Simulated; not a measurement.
# Nb2Ga2Au2, a composed functional: a self-consistent calculation at fixed positions

Program: an electronic-structure code (development build), plane waves with its own PAW datasets. The cell is a known structure type with other elements put in, then strained and with its atoms displaced. It was generated, and needn't be a real material.

## Input

Lengths are in Å, energies in eV and positions fractional. Keys for the starting density, mixing and convergence are left out.

```yaml
crystal:
  lattice:
    - [2.056188, 3.49594, -0.055897]
    - [-2.094338, 3.517966, 0.032664]
    - [-0.140724, -0.021314, 6.67136]
  atoms:
    - { symbol: Nb, position: [0.025079, 0.986781, 0.980833] }
    - { symbol: Nb, position: [0.987639, 0.021785, 0.508668] }
    - { symbol: Ga, position: [0.355433, 0.332986, 0.288004] }
    - { symbol: Ga, position: [0.736505, 0.633165, 0.784877] }
    - { symbol: Au, position: [0.351598, 0.293332, 0.712215] }
    - { symbol: Au, position: [0.677072, 0.699905, 0.182672] }
kpoints:
  mp_grid: { grid: [5, 5, 3], shift: [0.5, 0.5, 0.0] }
magnetization:
  spin_polarized: false
scf:
  occupations: { method: gaussian, width: 0.0813 }
  lower_state_search: "off"
hamiltonian:
  pseudopotentials: { kind: paw }
  xc:
    exchange: { pbe: { weight: 1.0, kappa: 0.916, mu: 0.2295 } }
    correlation: { pbe: { weight: 1.0, beta: 0.0849 } }
basis:
  ecutwfc: 420
```

## Result

- Free energy: -42995.6768 eV per cell, -7165.9461 eV per atom (its zero depends on the PAW datasets)
- Energy extrapolated to zero smearing: -42995.6699 eV per cell
- Valence electrons: 90
- k-points at the start of the run: 38
- Spin: not polarised

Electrons near each atom are the smooth valence density's integral over a sphere (radii in Å: Nb 1.40, Ga 1.40, Au 1.40). The spheres may overlap, only waves up to 11 Å⁻¹ are summed, and the values aren't ionic charges.

| Atom | Electrons |
|---|---|
| Nb 1 | 11.44 |
| Nb 2 | 11.31 |
| Ga 3 | 12.54 |
| Ga 4 | 12.85 |
| Au 5 | 18.40 |
| Au 6 | 18.27 |

Long-wave Fourier components of the smooth valence density, as its integral over the cell times exp(-iG·r), in electrons:

| h k l | d, Å | Re | Im |
|---|---|---|---|
| 0 0 1 | 6.667 | 2.71 | 3.03 |
| 0 1 0 | 3.587 | -3.29 | -1.86 |
| 1 0 0 | 3.553 | -4.83 | 2.71 |
| 1 1 0 | 3.507 | -12.2 | 2.08 |
| 0 0 2 | 3.333 | -22.2 | -5.84 |
| 0 1 1 | 3.204 | 6.45 | 12.6 |
| 1 0 -1 | 3.189 | -2.83 | 4.93 |
| 0 1 -1 | 3.116 | -8.23 | 12.5 |
| 1 1 -1 | 3.112 | -0.52 | -8.42 |
| 1 1 1 | 3.095 | -4.22 | -10.1 |
| 1 0 1 | 3.085 | 3.77 | 12.6 |
| 0 1 2 | 2.483 | 26.1 | 2.54 |
| 1 0 -2 | 2.481 | 20.5 | -4.71 |
| 1 1 -2 | 2.424 | 29.3 | -8.71 |

This state isn't known to be the ground state.
